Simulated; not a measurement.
# Sr3As3Na3, PBEsol: a self-consistent calculation at fixed positions

Program: an electronic-structure code (development build), plane waves with its own PAW datasets. The cell matches entry 8104016 of the Crystallography Open Database, at 1.010 times its volume per atom.

## Input

Lengths are in Å, energies in eV and positions fractional. Keys for the starting density, mixing and convergence are left out.

```yaml
crystal:
  lattice:
    - [3.926834, 6.801474, 0.0]
    - [-3.926834, 6.801474, 0.0]
    - [0.0, 0.0, 4.599447]
  atoms:
    - { symbol: Sr, position: [0.58365, 0.41635, 0.5] }
    - { symbol: Sr, position: [0.41635, 0.0, 0.5] }
    - { symbol: Sr, position: [0.0, 0.58365, 0.5] }
    - { symbol: As, position: [0.0, 0.0, 0.5] }
    - { symbol: As, position: [0.33333, 0.33334, 0.0] }
    - { symbol: As, position: [0.66667, 0.66666, 0.0] }
    - { symbol: Na, position: [0.24098, 0.75902, 0.0] }
    - { symbol: Na, position: [0.75902, 0.0, 0.0] }
    - { symbol: Na, position: [0.0, 0.24098, 0.0] }
kpoints:
  mp_grid: { grid: [3, 3, 4], shift: [0.0, 0.0, 0.5] }
magnetization:
  spin_polarized: false
scf:
  occupations: { method: gaussian, width: 0.0224 }
  lower_state_search: "off"
hamiltonian:
  pseudopotentials: { kind: paw }
  xc: pbesol
basis:
  ecutwfc: 420
```

## Result

- Free energy: -29351.2067 eV per cell, -3261.2452 eV per atom (its zero depends on the PAW datasets)
- Energy extrapolated to zero smearing: -29351.2067 eV per cell
- Valence electrons: 102
- k-points at the start of the run: 6
- Spin: not polarised

Electrons near each atom are the smooth valence density's integral over a sphere (radii in Å: Sr 1.40, As 1.40, Na 1.40). The spheres may overlap, only waves up to 11 Å⁻¹ are summed, and the values aren't ionic charges.

| Atom | Electrons |
|---|---|
| Sr 1 | 8.02 |
| Sr 2 | 8.02 |
| Sr 3 | 8.02 |
| As 4 | 14.02 |
| As 5 | 14.02 |
| As 6 | 14.02 |
| Na 7 | 8.36 |
| Na 8 | 8.36 |
| Na 9 | 8.36 |

Long-wave Fourier components of the smooth valence density, as its integral over the cell times exp(-iG·r), in electrons:

| h k l | d, Å | Re | Im |
|---|---|---|---|
| 1 0 0 | 6.801 | 3.20 | 0.00 |
| 0 1 0 | 6.801 | 3.20 | 0.00 |
| 1 1 0 | 6.801 | 3.20 | 0.00 |
| 0 0 1 | 4.599 | 15.4 | 0.00 |
| 2 1 0 | 3.927 | 21.7 | -2.49 |
| 1 -1 0 | 3.927 | 21.7 | 2.49 |
| 1 2 0 | 3.927 | 21.7 | 2.49 |
| 1 0 1 | 3.810 | -11.0 | 0.00 |
| 1 0 -1 | 3.810 | -11.0 | 0.00 |
| 0 1 1 | 3.810 | -11.0 | 0.00 |
| 0 1 -1 | 3.810 | -11.0 | 0.00 |
| 1 1 1 | 3.810 | -11.0 | 0.00 |
| 1 1 -1 | 3.810 | -11.0 | 0.00 |
| 2 0 0 | 3.401 | 3.66 | 0.00 |

This state isn't known to be the ground state.
